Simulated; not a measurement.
# ReO5Sr2Zn, PBE +U: a self-consistent calculation at fixed positions

Program: an electronic-structure code (development build), plane waves with its own PAW datasets. The cell is a crystal's, with a point defect. It was generated, and needn't be a real material.

## Input

Lengths are in Å, energies in eV and positions fractional. Keys for the starting density, mixing and convergence are left out.

```yaml
crystal:
  lattice:
    - [0.036364, 5.502089, -0.040193]
    - [5.459827, 0.036364, -0.059142]
    - [2.790531, 2.798066, -3.995889]
  atoms:
    - { symbol: Re, position: [0.514266, 0.527469, 0.945147], spin: 2.0 }
    - { symbol: O, position: [0.249265, 0.253306, 0.515638] }
    - { symbol: O, position: [0.728848, 0.738245, 0.521404] }
    - { symbol: O, position: [0.215386, 0.281833, 0.985781] }
    - { symbol: O, position: [0.256032, 0.802264, 0.059316] }
    - { symbol: O, position: [0.76495, 0.689961, 0.063451] }
    - { symbol: Sr, position: [0.736607, 0.265105, 0.511116] }
    - { symbol: Sr, position: [0.228503, 0.709938, 0.523978] }
    - { symbol: Zn, position: [0.013074, 0.923605, 0.043237] }
kpoints:
  mp_grid: { grid: [4, 4, 5], shift: [0.5, 0.0, 0.0] }
magnetization:
  spin_polarized: true
scf:
  occupations: { method: fermi_dirac }
hamiltonian:
  pseudopotentials: { kind: paw }
  xc: pbe
  hubbard:
    sites: [{ species: Re, l: d, u_eff: 0.82 }]
    projectors: all-electron-ortho-atomic
total_charge: 1
basis:
  ecutwfc: 420
```

## Result

- Free energy: -24122.5848 eV per cell, -2680.2872 eV per atom (its zero depends on the PAW datasets)
- Energy extrapolated to zero smearing: -24122.5697 eV per cell
- Valence electrons: 76
- k-points at the start of the run: 40
- Spin: collinear
- Total spin moment of the cell: about 1.9 μB

Electrons near each atom are the smooth valence density's integral over a sphere (radii in Å: Re 1.40, O 0.95, Sr 1.40, Zn 1.40). The spheres may overlap, only waves up to 11 Å⁻¹ are summed, and the values aren't ionic charges. The spin moments are the program's own, from other spheres that don't overlap.

| Atom | Electrons | Spin moment, μB |
|---|---|---|
| Re 1 | 14.20 | 0.47 |
| O 2 | 5.58 | 0.07 |
| O 3 | 5.93 | 0.00 |
| O 4 | 5.66 | 0.12 |
| O 5 | 5.94 | 0.10 |
| O 6 | 5.69 | 0.06 |
| Sr 7 | 8.10 | 0.01 |
| Sr 8 | 8.13 | 0.01 |
| Zn 9 | 13.71 | 0.02 |

Eigenvalues of the Hubbard occupation matrices (spin up; spin down):

- Re 1 5d: 0.42 0.43 0.46 0.82 0.97; 0.33 0.35 0.38 0.39 0.41

Long-wave Fourier components of the smooth valence density, as its integral over the cell times exp(-iG·r), in electrons:

| h k l | d, Å | Re | Im |
|---|---|---|---|
| 1 0 1 | 4.543 | 1.38 | -11.3 |
| 0 1 1 | 4.535 | 3.97 | 4.52 |
| 1 0 0 | 4.483 | 0.09 | -5.34 |
| 0 1 0 | 4.445 | -6.11 | 10.9 |
| 0 0 1 | 3.945 | 11.0 | 0.01 |
| 1 1 1 | 3.900 | 11.1 | -2.55 |
| 1 -1 0 | 3.850 | 20.4 | -5.90 |
| 1 1 2 | 2.810 | 8.81 | 0.29 |
| 1 -1 -1 | 2.762 | 19.5 | -6.01 |
| 2 0 1 | 2.751 | 20.1 | 1.04 |
| 1 -1 1 | 2.748 | 13.8 | -3.73 |
| 1 1 0 | 2.739 | 9.73 | -0.88 |
| 0 2 1 | 2.729 | 19.4 | 8.43 |
| 0 1 2 | 2.390 | 5.96 | -2.09 |

This state isn't known to be the ground state.
